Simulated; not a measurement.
# LuS2Rb, r2SCAN: a self-consistent calculation at fixed positions

Program: an electronic-structure code (development build), plane waves with its own PAW datasets. The cell is a known structure type with other elements put in, at an estimated volume. It was generated, and needn't be a real material.

## Input

Lengths are in Å, energies in eV and positions fractional. Keys for the starting density, mixing and convergence are left out.

```yaml
crystal:
  lattice:
    - [2.003974, 3.47098, 0.0]
    - [-2.003974, 3.47098, 0.0]
    - [0.0, -2.313986, 7.55987]
  atoms:
    - { symbol: Lu, position: [0.5, 0.5, 0.5] }
    - { symbol: S, position: [0.2309, 0.2309, 0.6927] }
    - { symbol: S, position: [0.7691, 0.7691, 0.3073] }
    - { symbol: Rb, position: [0.0, 0.0, 0.0] }
kpoints:
  mp_grid: { grid: [5, 5, 3], shift: [0.5, 0.5, 0.5] }
magnetization:
  spin_polarized: false
scf:
  occupations: { method: fermi_dirac }
  lower_state_search: "off"
hamiltonian:
  pseudopotentials: { kind: paw }
  xc: r2scan
basis:
  ecutwfc: 500
```

## Result

- Free energy: -19841.7577 eV per cell, -4960.4394 eV per atom (its zero depends on the PAW datasets)
- Energy extrapolated to zero smearing: -19841.7577 eV per cell
- Valence electrons: 46
- k-points at the start of the run: 24
- Spin: not polarised

Electrons near each atom are the smooth valence density's integral over a sphere (radii in Å: Lu 1.40, S 1.32, Rb 1.40). The spheres may overlap, only waves up to 11 Å⁻¹ are summed, and the values aren't ionic charges.

| Atom | Electrons |
|---|---|
| Lu 1 | 22.76 |
| S 2 | 5.42 |
| S 3 | 5.42 |
| Rb 4 | 7.49 |

Long-wave Fourier components of the smooth valence density, as its integral over the cell times exp(-iG·r), in electrons:

| h k l | d, Å | Re | Im |
|---|---|---|---|
| 0 0 1 | 7.560 | -19.2 | 0.00 |
| 0 0 2 | 3.780 | 18.9 | 0.00 |
| 1 0 0 | 3.431 | -12.7 | 0.00 |
| 1 1 -1 | 3.431 | -12.7 | 0.00 |
| 0 1 0 | 3.431 | -12.7 | 0.00 |
| 1 0 -1 | 3.319 | 16.6 | 0.00 |
| 0 1 -1 | 3.319 | 16.6 | 0.00 |
| 1 1 0 | 3.319 | 16.6 | 0.00 |
| 1 0 1 | 2.960 | 25.8 | 0.00 |
| 0 1 1 | 2.960 | 25.8 | 0.00 |
| 1 1 -2 | 2.960 | 25.8 | 0.00 |
| 1 0 -2 | 2.756 | -10.0 | 0.00 |
| 0 1 -2 | 2.756 | -10.0 | 0.00 |
| 1 1 1 | 2.756 | -10.0 | 0.00 |

This state isn't known to be the ground state.
